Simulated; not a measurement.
# Sn4Rh2, r2SCAN: a self-consistent calculation at fixed positions

Program: an electronic-structure code (development build), plane waves with its own PAW datasets. The cell matches entry 1523795 of the Crystallography Open Database, at 1.038 times its volume per atom.

## Input

Lengths are in Å, energies in eV and positions fractional. Keys for the starting density, mixing and convergence are left out.

```yaml
crystal:
  lattice:
    - [-3.24525134, 3.24525134, 2.86351663]
    - [3.24525134, -3.24525134, 2.86351663]
    - [3.24525134, 3.24525134, -2.86351663]
  atoms:
    - { symbol: Sn, position: [0.6605, 0.1605, 0.821] }
    - { symbol: Sn, position: [0.1605, 0.3395, 0.5] }
    - { symbol: Sn, position: [0.3395, 0.8395, 0.179] }
    - { symbol: Sn, position: [0.8395, 0.6605, 0.5] }
    - { symbol: Rh, position: [0.25, 0.25, 0.0] }
    - { symbol: Rh, position: [0.75, 0.75, 0.0] }
kpoints:
  mp_grid: { grid: [4, 4, 4], shift: [0.5, 0.5, 0.5] }
magnetization:
  spin_polarized: true
scf:
  occupations: { method: fermi_dirac }
hamiltonian:
  pseudopotentials: { kind: paw }
  xc: r2scan
basis:
  ecutwfc: 500
```

## Result

- Free energy: -36987.3196 eV per cell, -6164.5533 eV per atom (its zero depends on the PAW datasets)
- Energy extrapolated to zero smearing: -36987.2878 eV per cell
- Valence electrons: 90
- k-points at the start of the run: 11
- Spin: collinear, with every site's spin moment under 0.01 μB

Electrons near each atom are the smooth valence density's integral over a sphere (radii in Å: Sn 1.40, Rh 1.40). The spheres may overlap, only waves up to 11 Å⁻¹ are summed, and the values aren't ionic charges.

| Atom | Electrons |
|---|---|
| Sn 1 | 12.25 |
| Sn 2 | 12.25 |
| Sn 3 | 12.25 |
| Sn 4 | 12.25 |
| Rh 5 | 16.35 |
| Rh 6 | 16.35 |

Long-wave Fourier components of the smooth valence density, as its integral over the cell times exp(-iG·r), in electrons:

| h k l | d, Å | Re | Im |
|---|---|---|---|
| 0 0 1 | 4.590 | 15.5 | 0.00 |
| 1 -1 0 | 4.590 | 15.5 | 0.00 |
| 1 -1 1 | 3.245 | 8.00 | 0.00 |
| 1 -1 -1 | 3.245 | 8.00 | 0.00 |
| 1 1 -1 | 2.864 | 10.6 | 0.00 |
| 0 1 1 | 2.589 | 21.6 | 0.00 |
| 0 1 -2 | 2.589 | -21.6 | 0.00 |
| 1 0 1 | 2.589 | -21.6 | 0.00 |
| 1 0 -2 | 2.589 | 21.6 | 0.00 |
| 1 -2 0 | 2.589 | -21.6 | 0.00 |
| 1 -2 1 | 2.589 | 21.6 | 0.00 |
| 2 -1 0 | 2.589 | 21.6 | 0.00 |
| 2 -1 -1 | 2.589 | -21.6 | 0.00 |
| 0 2 -1 | 2.429 | -25.0 | 0.00 |

This state isn't known to be the ground state.
